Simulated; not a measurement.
# F2Au2Na2, HSE06: a self-consistent calculation at fixed positions

Program: an electronic-structure code (development build), plane waves with its own PAW datasets. The cell is a known structure type with other elements put in, then strained and with its atoms displaced. It was generated, and needn't be a real material.

## Input

Lengths are in Å, energies in eV and positions fractional. Keys for the starting density, mixing and convergence are left out.

```yaml
crystal:
  lattice:
    - [4.079645, 0.0119, 0.005483]
    - [-2.029517, 3.512938, 0.025619]
    - [0.010184, 0.060827, 7.638752]
  atoms:
    - { symbol: F, position: [0.304458, 0.659015, 0.787191] }
    - { symbol: F, position: [0.645177, 0.325033, 0.27697] }
    - { symbol: Au, position: [0.343287, 0.711615, 0.27063] }
    - { symbol: Au, position: [0.645348, 0.312795, 0.764142] }
    - { symbol: Na, position: [0.967501, 0.96482, 0.966131] }
    - { symbol: Na, position: [0.057328, 0.991888, 0.486828] }
kpoints:
  mp_grid: { grid: [3, 3, 1], shift: [0, 0, 0] }
magnetization:
  spin_polarized: false
scf:
  occupations: { method: fermi_dirac }
hamiltonian:
  pseudopotentials: { kind: paw }
  xc: hse06
basis:
  ecutwfc: 420
```

## Result

The hybrid ran on the mesh above. Its free energy and density were then corrected to a 5×5×3 mesh, by adding the change that a PBE run showed between the two meshes.

- Free energy: -30891.6884 eV per cell, -5148.6147 eV per atom (its zero depends on the PAW datasets)
- Valence electrons: 70
- k-points at the start of the run: 5
- Spin: not polarised

Electrons near each atom are the smooth valence density's integral over a sphere (radii in Å: F 0.96, Au 1.40, Na 1.40). The spheres may overlap, only waves up to 11 Å⁻¹ are summed, and the values aren't ionic charges.

| Atom | Electrons |
|---|---|
| F 1 | 6.67 |
| F 2 | 6.68 |
| Au 3 | 17.76 |
| Au 4 | 17.77 |
| Na 5 | 8.30 |
| Na 6 | 8.33 |

Long-wave Fourier components of the smooth valence density, as its integral over the cell times exp(-iG·r), in electrons:

| h k l | d, Å | Re | Im |
|---|---|---|---|
| 0 0 1 | 7.638 | -0.46 | 1.09 |
| 0 0 2 | 3.819 | -24.8 | 15.0 |
| 1 0 0 | 3.538 | -7.60 | -2.51 |
| 1 -1 0 | 3.521 | -8.19 | -5.39 |
| 0 1 0 | 3.518 | -0.25 | 2.27 |
| 1 0 1 | 3.223 | -10.5 | 5.69 |
| 0 1 1 | 3.215 | 13.0 | -0.94 |
| 1 -1 -1 | 3.204 | -9.64 | 0.20 |
| 1 0 -1 | 3.198 | 11.5 | 2.30 |
| 1 -1 1 | 3.190 | 10.8 | 4.51 |
| 0 1 -1 | 3.176 | -14.0 | 1.88 |
| 1 0 2 | 2.609 | 28.8 | -1.13 |
| 0 1 2 | 2.609 | 20.6 | 1.94 |
| 1 -1 -2 | 2.596 | 27.9 | 0.89 |

This state isn't known to be the ground state.
